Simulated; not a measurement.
# O6TaYBa2, revPBE: a self-consistent calculation at fixed positions

Program: an electronic-structure code (development build), plane waves with its own PAW datasets. The cell is disordered. It was generated, and needn't be a real material.

## Input

Lengths are in Å, energies in eV and positions fractional. Keys for the starting density, mixing and convergence are left out.

```yaml
crystal:
  lattice:
    - [4.846123, 0.884787, 0.203109]
    - [0.179946, 5.777543, 0.450989]
    - [-0.269452, -0.749283, 5.166713]
  atoms:
    - { symbol: O, position: [0.523531, 0.388989, 0.89761] }
    - { symbol: O, position: [0.40614, 0.361224, 0.607114] }
    - { symbol: O, position: [0.538495, 0.209927, 0.125122] }
    - { symbol: O, position: [0.429201, 0.877174, 0.475352] }
    - { symbol: Ta, position: [0.138572, 0.08883, 0.092258] }
    - { symbol: O, position: [0.11765, 0.686859, 0.684502] }
    - { symbol: O, position: [0.550145, 0.085327, 0.623839] }
    - { symbol: "Y", position: [0.263096, 0.575825, 0.247635] }
    - { symbol: Ba, position: [0.700539, 0.7962, 0.956418] }
    - { symbol: Ba, position: [0.917257, 0.312478, 0.596811] }
kpoints:
  mp_grid: { grid: [4, 3, 4], shift: [0.5, 0.0, 0.5] }
magnetization:
  spin_polarized: false
scf:
  occupations: { method: fermi_dirac }
  lower_state_search: "off"
hamiltonian:
  pseudopotentials: { kind: paw }
  xc: revpbe
basis:
  ecutwfc: 420
```

## Result

- Free energy: -29104.4123 eV per cell, -2910.4412 eV per atom (its zero depends on the PAW datasets)
- Energy extrapolated to zero smearing: -29104.2642 eV per cell
- Valence electrons: 80
- k-points at the start of the run: 24
- Spin: not polarised

Electrons near each atom are the smooth valence density's integral over a sphere (radii in Å: O 0.95, Ta 1.40, Y 1.40, Ba 1.40). The spheres may overlap, only waves up to 11 Å⁻¹ are summed, and the values aren't ionic charges.

| Atom | Electrons |
|---|---|
| O 1 | 5.64 |
| O 2 | 5.64 |
| O 3 | 5.63 |
| O 4 | 5.54 |
| Ta 5 | 11.15 |
| O 6 | 5.54 |
| O 7 | 5.59 |
| Y 8 | 9.10 |
| Ba 9 | 7.64 |
| Ba 10 | 7.67 |

Long-wave Fourier components of the smooth valence density, as the integral over the cell of the density times exp(-iG·r), in electrons:

| h k l | d, Å | Re | Im |
|---|---|---|---|
| 0 1 0 | 5.655 | 0.73 | -8.19 |
| 0 0 1 | 5.215 | 1.99 | 2.71 |
| 1 0 0 | 4.817 | -11.3 | -11.4 |
| 1 1 0 | 4.120 | 1.76 | 8.49 |
| 0 1 -1 | 3.956 | 2.69 | 1.66 |
| 0 1 1 | 3.721 | 3.76 | -4.99 |
| 1 0 -1 | 3.577 | 9.99 | 4.46 |
| 1 0 1 | 3.500 | -6.46 | 1.48 |
| 1 1 -1 | 3.337 | 7.13 | 1.07 |
| 1 -1 0 | 3.336 | -3.25 | -2.19 |
| 1 1 1 | 3.138 | -2.48 | -3.09 |
| 1 -1 1 | 2.837 | 19.8 | -7.96 |
| 0 2 0 | 2.827 | -3.88 | -1.57 |
| 1 -1 -1 | 2.784 | 10.4 | -3.33 |

This state isn't known to be the ground state.
